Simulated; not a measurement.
# B8Lu4, PBE: a self-consistent calculation at fixed positions

Program: an electronic-structure code (development build), plane waves with its own PAW datasets. The cell is strained, with displaced atoms. It was generated, and needn't be a real material.

## Input

Lengths are in Å, energies in eV and positions fractional. Keys for the starting density, mixing and convergence are left out.

```yaml
crystal:
  lattice:
    - [1.648281, 2.845441, -3.786884]
    - [-2.978748, 5.599784, 0.070041]
    - [3.101545, 0.117093, 3.790296]
  atoms:
    - { symbol: B, position: [0.403843, 0.112092, 0.903928] }
    - { symbol: B, position: [0.427649, 0.589943, 0.899401] }
    - { symbol: B, position: [0.913695, 0.374847, 0.415939] }
    - { symbol: B, position: [0.915548, 0.89358, 0.422741] }
    - { symbol: B, position: [0.054368, 0.123496, 0.555167] }
    - { symbol: B, position: [0.095106, 0.604552, 0.563667] }
    - { symbol: B, position: [0.590822, 0.372061, 0.088273] }
    - { symbol: B, position: [0.612154, 0.874239, 0.079377] }
    - { symbol: Lu, position: [0.973893, 0.013696, 0.006418] }
    - { symbol: Lu, position: [0.007554, 0.50312, 0.003021] }
    - { symbol: Lu, position: [0.492025, 0.250884, 0.48233] }
    - { symbol: Lu, position: [0.494865, 0.762207, 0.485487] }
kpoints:
  mp_grid: { grid: [4, 3, 4], shift: [0.0, 0.0, 0.0] }
magnetization:
  spin_polarized: false
scf:
  occupations: { method: fermi_dirac }
  lower_state_search: "off"
hamiltonian:
  pseudopotentials: { kind: paw }
  xc: pbe
basis:
  ecutwfc: 420
```

## Result

- Free energy: -60183.7301 eV per cell, -5015.3108 eV per atom (its zero depends on the PAW datasets)
- Energy extrapolated to zero smearing: -60183.6594 eV per cell
- Valence electrons: 124
- k-points at the start of the run: 26
- Spin: not polarised

Electrons near each atom are the smooth valence density's integral over a sphere (radii in Å: B 1.15, Lu 1.40). The spheres may overlap, only waves up to 11 Å⁻¹ are summed, and the values aren't ionic charges.

| Atom | Electrons |
|---|---|
| B 1 | 3.00 |
| B 2 | 3.05 |
| B 3 | 3.21 |
| B 4 | 3.19 |
| B 5 | 3.24 |
| B 6 | 3.03 |
| B 7 | 3.19 |
| B 8 | 3.07 |
| Lu 9 | 23.27 |
| Lu 10 | 23.21 |
| Lu 11 | 23.27 |
| Lu 12 | 23.17 |

Long-wave Fourier components of the smooth valence density, as the integral over the cell of the density times exp(-iG·r), in electrons:

| h k l | d, Å | Re | Im |
|---|---|---|---|
| 0 1 0 | 5.887 | 1.33 | -2.32 |
| 0 0 1 | 4.503 | -0.36 | -5.63 |
| 1 0 0 | 4.502 | 0.10 | 1.39 |
| 1 1 0 | 4.155 | -1.33 | 3.26 |
| 1 1 -1 | 3.917 | 0.66 | 3.40 |
| 0 1 -1 | 3.901 | -0.99 | -0.37 |
| 1 0 -1 | 3.805 | 62.2 | 2.12 |
| 0 1 1 | 3.321 | -2.00 | -1.74 |
| 1 -1 0 | 3.187 | -0.94 | 5.46 |
| 0 2 0 | 2.944 | 1.52 | -0.60 |
| 1 2 -1 | 2.899 | -0.85 | 4.12 |
| 1 2 0 | 2.837 | 60.9 | -3.45 |
| 1 0 1 | 2.792 | 60.3 | 5.32 |
| 1 -1 -1 | 2.767 | 1.01 | 4.14 |

This state isn't known to be the ground state.
